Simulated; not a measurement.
# CeSe2Rb, PBE: a self-consistent calculation at fixed positions

Program: an electronic-structure code (development build), plane waves with its own PAW datasets. The cell is a known structure type with other elements put in, at an estimated volume. It was generated, and needn't be a real material.

## Input

Lengths are in Å, energies in eV and positions fractional. Keys for the starting density, mixing and convergence are left out.

```yaml
crystal:
  lattice:
    - [2.193817, 3.7998, 0.0]
    - [-2.193817, 3.7998, 0.0]
    - [0.0, -2.5332, 7.865523]
  atoms:
    - { symbol: Ce, position: [0.5, 0.5, 0.5] }
    - { symbol: Se, position: [0.2334, 0.2334, 0.7002] }
    - { symbol: Se, position: [0.7666, 0.7666, 0.2998] }
    - { symbol: Rb, position: [0.0, 0.0, 0.0] }
kpoints:
  mp_grid: { grid: [5, 5, 3], shift: [0.5, 0.5, 0.0] }
magnetization:
  spin_polarized: false
scf:
  occupations: { method: fermi_dirac }
  lower_state_search: "off"
hamiltonian:
  pseudopotentials: { kind: paw }
  xc: pbe
basis:
  ecutwfc: 420
```

## Result

- Free energy: -20787.8217 eV per cell, -5196.9554 eV per atom (its zero depends on the PAW datasets)
- Energy extrapolated to zero smearing: -20787.6598 eV per cell
- Valence electrons: 53
- k-points at the start of the run: 24
- Spin: not polarised

Electrons near each atom are the smooth valence density's integral over a sphere (radii in Å: Ce 1.40, Se 1.40, Rb 1.40). The spheres may overlap, only waves up to 11 Å⁻¹ are summed, and the values aren't ionic charges.

| Atom | Electrons |
|---|---|
| Ce 1 | 9.25 |
| Se 2 | 15.07 |
| Se 3 | 15.07 |
| Rb 4 | 7.47 |

Long-wave Fourier components of the smooth valence density, as its integral over the cell times exp(-iG·r), in electrons:

| h k l | d, Å | Re | Im |
|---|---|---|---|
| 0 0 1 | 7.865 | -11.7 | 0.00 |
| 0 0 2 | 3.933 | -8.56 | 0.00 |
| 0 1 0 | 3.752 | 1.71 | 0.00 |
| 1 0 0 | 3.752 | 1.71 | 0.00 |
| 1 1 -1 | 3.752 | 1.71 | 0.00 |
| 0 1 -1 | 3.617 | -12.8 | 0.00 |
| 1 0 -1 | 3.617 | -12.8 | 0.00 |
| 1 1 0 | 3.617 | -12.8 | 0.00 |
| 0 1 1 | 3.195 | 30.4 | 0.00 |
| 1 0 1 | 3.195 | 30.4 | 0.00 |
| 1 1 -2 | 3.195 | 30.4 | 0.00 |
| 0 1 -2 | 2.960 | 10.4 | 0.00 |
| 1 0 -2 | 2.960 | 10.4 | 0.00 |
| 1 1 1 | 2.960 | 10.4 | 0.00 |

This state isn't known to be the ground state.
